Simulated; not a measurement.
# PbBa3O, revPBE: a self-consistent calculation at fixed positions

Program: an electronic-structure code (development build), plane waves with its own PAW datasets. The cell matches entry 1525464 of the Crystallography Open Database, at 1.002 times its volume per atom.

## Input

Lengths are in Å, energies in eV and positions fractional. Keys for the starting density, mixing and convergence are left out.

```yaml
crystal:
  lattice:
    - [5.462926, 0.0, 0.0]
    - [0.0, 5.462926, 0.0]
    - [0.0, 0.0, 5.462926]
  atoms:
    - { symbol: Pb, position: [0.0, 0.0, 0.0] }
    - { symbol: Ba, position: [0.0, 0.5, 0.5] }
    - { symbol: Ba, position: [0.5, 0.0, 0.5] }
    - { symbol: Ba, position: [0.5, 0.5, 0.0] }
    - { symbol: O, position: [0.5, 0.5, 0.5] }
kpoints:
  mp_grid: { grid: [4, 4, 4], shift: [0.5, 0.5, 0.5] }
magnetization:
  spin_polarized: false
scf:
  occupations: { method: gaussian, width: 0.2663 }
  lower_state_search: "off"
hamiltonian:
  pseudopotentials: { kind: paw }
  xc: revpbe
basis:
  ecutwfc: 420
```

## Result

- Free energy: -30359.4701 eV per cell, -6071.8940 eV per atom (its zero depends on the PAW datasets)
- Energy extrapolated to zero smearing: -30359.4639 eV per cell
- Valence electrons: 50
- k-points at the start of the run: 4
- Spin: not polarised

Electrons near each atom are the smooth valence density's integral over a sphere (radii in Å: Pb 1.40, Ba 1.40, O 0.95). The spheres may overlap, only waves up to 11 Å⁻¹ are summed, and the values aren't ionic charges.

| Atom | Electrons |
|---|---|
| Pb 1 | 12.08 |
| Ba 2 | 7.41 |
| Ba 3 | 7.41 |
| Ba 4 | 7.41 |
| O 5 | 5.60 |

Long-wave Fourier components of the smooth valence density, as its integral over the cell times exp(-iG·r), in electrons:

| h k l | d, Å | Re | Im |
|---|---|---|---|
| 0 0 1 | 5.463 | -0.94 | 0.00 |
| 0 1 0 | 5.463 | -0.94 | 0.00 |
| 1 0 0 | 5.463 | -0.94 | 0.00 |
| 0 1 1 | 3.863 | 9.67 | 0.00 |
| 0 1 -1 | 3.863 | 9.67 | 0.00 |
| 1 0 1 | 3.863 | 9.67 | 0.00 |
| 1 0 -1 | 3.863 | 9.67 | 0.00 |
| 1 1 0 | 3.863 | 9.67 | 0.00 |
| 1 -1 0 | 3.863 | 9.67 | 0.00 |
| 1 1 1 | 3.154 | 14.2 | 0.00 |
| 1 1 -1 | 3.154 | 14.2 | 0.00 |
| 1 -1 1 | 3.154 | 14.2 | 0.00 |
| 1 -1 -1 | 3.154 | 14.2 | 0.00 |
| 0 0 2 | 2.732 | 19.6 | 0.00 |

This state isn't known to be the ground state.
